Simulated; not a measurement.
# N4C4Na4S4, BLYP: a self-consistent calculation at fixed positions

Program: an electronic-structure code (development build), plane waves with its own PAW datasets. The cell is a known structure type with other elements put in, at an estimated volume, with no exact symmetry. It was generated, and needn't be a real material.

## Input

Lengths are in Å, energies in eV and positions fractional. Keys for the starting density, mixing and convergence are left out.

```yaml
crystal:
  lattice:
    - [3.93582379, 0.00506275, 0.00492586]
    - [0.0070271, 5.44590965, -0.01973942]
    - [0.01620839, -0.04678771, 12.83775915]
  atoms:
    - { symbol: "N", position: [0.256744, 0.706334, 0.060075] }
    - { symbol: "N", position: [0.264094, 0.775495, 0.556461] }
    - { symbol: "N", position: [0.75372, 0.307249, 0.934199] }
    - { symbol: "N", position: [0.761158, 0.199582, 0.437333] }
    - { symbol: C, position: [0.245104, 0.87945, 0.110852] }
    - { symbol: C, position: [0.267587, 0.614927, 0.614153] }
    - { symbol: C, position: [0.734001, 0.098672, 0.877447] }
    - { symbol: C, position: [0.749715, 0.390872, 0.382669] }
    - { symbol: Na, position: [0.251855, 0.934867, 0.392812] }
    - { symbol: Na, position: [0.22111, 0.553756, 0.902962] }
    - { symbol: Na, position: [0.753071, 0.045382, 0.605842] }
    - { symbol: Na, position: [0.745147, 0.452777, 0.107812] }
    - { symbol: S, position: [0.235032, 0.116726, 0.188059] }
    - { symbol: S, position: [0.261774, 0.36562, 0.691156] }
    - { symbol: S, position: [0.75356, 0.873392, 0.819984] }
    - { symbol: S, position: [0.753974, 0.608475, 0.320978] }
kpoints:
  mp_grid: { grid: [5, 4, 2], shift: [0.5, 0.0, 0.5] }
magnetization:
  spin_polarized: false
scf:
  occupations: { method: methfessel_paxton, width: 0.13 }
  lower_state_search: "off"
hamiltonian:
  pseudopotentials: { kind: paw }
  xc: blyp
basis:
  ecutwfc: 420
```

## Result

- Free energy: -12136.2189 eV per cell, -758.5137 eV per atom (its zero depends on the PAW datasets)
- Energy extrapolated to zero smearing: -12136.2189 eV per cell
- Valence electrons: 96
- k-points at the start of the run: 20
- Spin: not polarised

Electrons near each atom are the smooth valence density's integral over a sphere (radii in Å: N 1.02, C 1.06, Na 1.40, S 1.32). The spheres may overlap, only waves up to 11 Å⁻¹ are summed, and the values aren't ionic charges.

| Atom | Electrons |
|---|---|
| N 1 | 5.45 |
| N 2 | 5.41 |
| N 3 | 5.00 |
| N 4 | 5.16 |
| C 5 | 4.99 |
| C 6 | 4.87 |
| C 7 | 4.68 |
| C 8 | 4.94 |
| Na 9 | 8.38 |
| Na 10 | 8.46 |
| Na 11 | 8.33 |
| Na 12 | 8.34 |
| S 13 | 5.73 |
| S 14 | 5.61 |
| S 15 | 6.13 |
| S 16 | 6.16 |

Long-wave Fourier components of the smooth valence density, as its integral over the cell times exp(-iG·r), in electrons:

| h k l | d, Å | Re | Im |
|---|---|---|---|
| 0 0 1 | 12.838 | 0.23 | -0.33 |
| 0 0 2 | 6.419 | 9.71 | 1.22 |
| 0 1 0 | 5.446 | -0.84 | 1.36 |
| 0 1 -1 | 5.027 | -16.0 | -0.49 |
| 0 1 1 | 5.000 | -15.0 | 0.60 |
| 0 0 3 | 4.279 | 0.46 | 0.02 |
| 0 1 -2 | 4.168 | -2.15 | 2.30 |
| 0 1 2 | 4.138 | -0.17 | 2.09 |
| 1 0 0 | 3.936 | 0.74 | 0.22 |
| 1 0 1 | 3.766 | 0.63 | -0.57 |
| 1 0 -1 | 3.760 | 1.70 | -0.37 |
| 0 1 -3 | 3.377 | -4.57 | 0.55 |
| 1 0 2 | 3.359 | -2.39 | 0.67 |
| 0 1 3 | 3.353 | -4.31 | 0.14 |

This state isn't known to be the ground state.
